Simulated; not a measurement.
# O3GeSr, a composed functional: a self-consistent calculation at fixed positions

Program: an electronic-structure code (development build), plane waves with its own PAW datasets. The cell is a known structure type with other elements put in, at an estimated volume. It was generated, and needn't be a real material.

## Input

Lengths are in Å, energies in eV and positions fractional. Keys for the starting density, mixing and convergence are left out.

```yaml
crystal:
  lattice:
    - [3.882153, 0.0, 0.0]
    - [0.0, 3.882153, 0.0]
    - [0.0, 0.0, 3.882153]
  atoms:
    - { symbol: O, position: [0.5, 0.0, 0.0] }
    - { symbol: O, position: [0.0, 0.5, 0.0] }
    - { symbol: O, position: [0.0, 0.0, 0.5] }
    - { symbol: Ge, position: [0.0, 0.0, 0.0] }
    - { symbol: Sr, position: [0.5, 0.5, 0.5] }
kpoints:
  mp_grid: { grid: [3, 3, 3], shift: [0, 0, 0] }
magnetization:
  spin_polarized: false
scf:
  occupations: { method: gaussian, width: 0.217 }
hamiltonian:
  pseudopotentials: { kind: paw }
  xc:
    exchange: hjs_pbesol
    correlation: pbesol
    exx: { coeff: 0.167, omega: 0.251 }
basis:
  ecutwfc: 420
```

## Result

The hybrid ran on the mesh above. Its free energy and density were then corrected to a 5×5×5 mesh, by adding the change that a PBEsol run showed between the two meshes.

- Free energy: -9455.4224 eV per cell, -1891.0845 eV per atom (its zero depends on the PAW datasets)
- Valence electrons: 42
- k-points at the start of the run: 4
- Spin: not polarised

Electrons near each atom are the smooth valence density's integral over a sphere (radii in Å: O 0.95, Ge 1.40, Sr 1.40). The spheres may overlap, only waves up to 11 Å⁻¹ are summed, and the values aren't ionic charges.

| Atom | Electrons |
|---|---|
| O 1 | 5.75 |
| O 2 | 5.75 |
| O 3 | 5.75 |
| Ge 4 | 13.99 |
| Sr 5 | 8.04 |

Long-wave Fourier components of the smooth valence density, as its integral over the cell times exp(-iG·r), in electrons:

| h k l | d, Å | Re | Im |
|---|---|---|---|
| 0 0 1 | 3.882 | 9.75 | 0.00 |
| 0 1 0 | 3.882 | 9.75 | 0.00 |
| 1 0 0 | 3.882 | 9.75 | 0.00 |
| 0 1 1 | 2.745 | 8.82 | 0.00 |
| 0 1 -1 | 2.745 | 8.82 | 0.00 |
| 1 0 1 | 2.745 | 8.82 | 0.00 |
| 1 0 -1 | 2.745 | 8.82 | 0.00 |
| 1 1 0 | 2.745 | 8.82 | 0.00 |
| 1 -1 0 | 2.745 | 8.82 | 0.00 |
| 1 1 1 | 2.241 | -5.56 | 0.00 |
| 1 1 -1 | 2.241 | -5.56 | 0.00 |
| 1 -1 1 | 2.241 | -5.56 | 0.00 |
| 1 -1 -1 | 2.241 | -5.56 | 0.00 |
| 0 0 2 | 1.941 | 17.9 | 0.00 |

This state isn't known to be the ground state.
